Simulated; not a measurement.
# La2Ni2O6, r2SCAN: a self-consistent calculation at fixed positions

Program: an electronic-structure code (development build), plane waves with its own PAW datasets. The cell is a known structure type with other elements put in, at an estimated volume. It was generated, and needn't be a real material.

## Input

Lengths are in Å, energies in eV and positions fractional. Keys for the starting density, mixing and convergence are left out.

```yaml
crystal:
  lattice:
    - [2.724408, 1.572936, 4.365174]
    - [-2.724408, 1.572936, 4.365174]
    - [0.0, -3.145873, 4.365174]
  atoms:
    - { symbol: La, position: [0.25, 0.25, 0.25] }
    - { symbol: La, position: [0.75, 0.75, 0.75] }
    - { symbol: Ni, position: [0.0, 0.0, 0.0] }
    - { symbol: Ni, position: [0.5, 0.5, 0.5] }
    - { symbol: O, position: [0.7903, 0.7097, 0.25] }
    - { symbol: O, position: [0.25, 0.7903, 0.7097] }
    - { symbol: O, position: [0.7097, 0.25, 0.7903] }
    - { symbol: O, position: [0.2097, 0.2903, 0.75] }
    - { symbol: O, position: [0.75, 0.2097, 0.2903] }
    - { symbol: O, position: [0.2903, 0.75, 0.2097] }
kpoints:
  mp_grid: { grid: [4, 4, 4], shift: [0.5, 0.5, 0.5] }
magnetization:
  spin_polarized: false
scf:
  occupations: { method: fermi_dirac }
  lower_state_search: "off"
hamiltonian:
  pseudopotentials: { kind: paw }
  xc: r2scan
basis:
  ecutwfc: 500
```

## Result

- Free energy: -27640.3796 eV per cell, -2764.0380 eV per atom (its zero depends on the PAW datasets)
- Energy extrapolated to zero smearing: -27640.3314 eV per cell
- Valence electrons: 94
- k-points at the start of the run: 10
- Spin: not polarised

Electrons near each atom are the smooth valence density's integral over a sphere (radii in Å: La 1.40, Ni 1.38, O 0.95). The spheres may overlap, only waves up to 11 Å⁻¹ are summed, and the values aren't ionic charges.

| Atom | Electrons |
|---|---|
| La 1 | 8.11 |
| La 2 | 8.11 |
| Ni 3 | 18.64 |
| Ni 4 | 18.64 |
| O 5 | 5.72 |
| O 6 | 5.72 |
| O 7 | 5.72 |
| O 8 | 5.72 |
| O 9 | 5.72 |
| O 10 | 5.72 |

Long-wave Fourier components of the smooth valence density, as its integral over the cell times exp(-iG·r), in electrons:

| h k l | d, Å | Re | Im |
|---|---|---|---|
| 1 0 1 | 3.828 | 27.8 | 0.00 |
| 1 1 0 | 3.828 | 27.8 | 0.00 |
| 0 1 1 | 3.828 | 27.8 | 0.00 |
| 0 1 -1 | 2.724 | 23.3 | 0.00 |
| 1 -1 0 | 2.724 | 23.3 | 0.00 |
| 1 0 -1 | 2.724 | 23.3 | 0.00 |
| 2 1 1 | 2.690 | 24.1 | 0.00 |
| 1 1 2 | 2.690 | 24.1 | 0.00 |
| 1 2 1 | 2.690 | 24.1 | 0.00 |
| 0 2 1 | 2.311 | -7.20 | 0.00 |
| 1 0 2 | 2.311 | -7.20 | 0.00 |
| 1 2 0 | 2.311 | 7.20 | 0.00 |
| 2 0 1 | 2.311 | 7.20 | 0.00 |
| 2 1 0 | 2.311 | -7.20 | 0.00 |

This state isn't known to be the ground state.
